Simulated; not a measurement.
# Li8Zn4Si4, r2SCAN: a self-consistent calculation at fixed positions

Program: an electronic-structure code (development build), plane waves with its own PAW datasets. The cell is strained, with displaced atoms. It was generated, and needn't be a real material.

## Input

Lengths are in Å, energies in eV and positions fractional. Keys for the starting density, mixing and convergence are left out.

```yaml
crystal:
  lattice:
    - [4.240425, -0.080003, 0.045986]
    - [-2.189497, 3.807122, -0.085181]
    - [0.178097, -0.278103, 17.154821]
  atoms:
    - { symbol: Li, position: [0.392591, 0.67519, 0.039516] }
    - { symbol: Li, position: [0.673183, 0.413705, 0.962969] }
    - { symbol: Zn, position: [0.034285, 0.050683, 0.372291] }
    - { symbol: Zn, position: [0.971241, 0.030144, 0.619139] }
    - { symbol: Li, position: [0.404168, 0.725461, 0.532299] }
    - { symbol: Li, position: [0.631406, 0.301093, 0.442052] }
    - { symbol: Zn, position: [0.037791, 0.994232, 0.140618] }
    - { symbol: Zn, position: [0.933984, 0.902279, 0.847452] }
    - { symbol: Si, position: [0.260945, 0.578835, 0.876839] }
    - { symbol: Si, position: [0.607121, 0.321308, 0.105264] }
    - { symbol: Li, position: [0.340428, 0.700653, 0.708435] }
    - { symbol: Li, position: [0.704502, 0.313248, 0.297477] }
    - { symbol: Li, position: [0.344833, 0.6753, 0.20939] }
    - { symbol: Li, position: [0.739416, 0.394499, 0.80322] }
    - { symbol: Si, position: [0.286544, 0.58955, 0.361757] }
    - { symbol: Si, position: [0.682555, 0.367931, 0.64283] }
kpoints:
  mp_grid: { grid: [5, 5, 1], shift: [0.0, 0.0, 0.0] }
magnetization:
  spin_polarized: false
scf:
  occupations: { method: fermi_dirac, width: 0.0167 }
  lower_state_search: "off"
hamiltonian:
  pseudopotentials: { kind: paw }
  xc: r2scan
basis:
  ecutwfc: 500
```

## Result

- Free energy: -17500.8759 eV per cell, -1093.8047 eV per atom (its zero depends on the PAW datasets)
- Energy extrapolated to zero smearing: -17500.8737 eV per cell
- Valence electrons: 88
- k-points at the start of the run: 13
- Spin: not polarised

Electrons near each atom are the smooth valence density's integral over a sphere (radii in Å: Li 1.40, Zn 1.40, Si 1.40). The spheres may overlap, only waves up to 11 Å⁻¹ are summed, and the values aren't ionic charges.

| Atom | Electrons |
|---|---|
| Li 1 | 2.71 |
| Li 2 | 2.75 |
| Zn 3 | 11.52 |
| Zn 4 | 11.32 |
| Li 5 | 2.54 |
| Li 6 | 2.70 |
| Zn 7 | 11.39 |
| Zn 8 | 11.35 |
| Si 9 | 3.31 |
| Si 10 | 3.38 |
| Li 11 | 2.66 |
| Li 12 | 2.79 |
| Li 13 | 2.66 |
| Li 14 | 3.17 |
| Si 15 | 3.55 |
| Si 16 | 3.24 |

Long-wave Fourier components of the smooth valence density, as its integral over the cell times exp(-iG·r), in electrons:

| h k l | d, Å | Re | Im |
|---|---|---|---|
| 0 0 1 | 17.145 | -1.48 | -0.04 |
| 0 0 2 | 8.573 | -5.84 | 0.88 |
| 0 0 3 | 5.715 | -2.74 | -2.43 |
| 0 0 4 | 4.286 | -37.0 | -5.34 |
| 0 1 0 | 3.764 | 22.1 | 1.34 |
| 1 -1 0 | 3.752 | 26.4 | 0.33 |
| 0 1 -1 | 3.701 | 1.37 | 8.89 |
| 1 -1 1 | 3.692 | -1.57 | -6.66 |
| 0 1 1 | 3.652 | -10.7 | 4.85 |
| 1 -1 -1 | 3.640 | 0.69 | -6.14 |
| 1 0 0 | 3.636 | 24.6 | 1.89 |
| 1 0 1 | 3.558 | -10.2 | 1.98 |
| 1 0 -1 | 3.555 | 5.62 | 0.03 |
| 0 1 -2 | 3.488 | -2.81 | 2.86 |

This state isn't known to be the ground state.
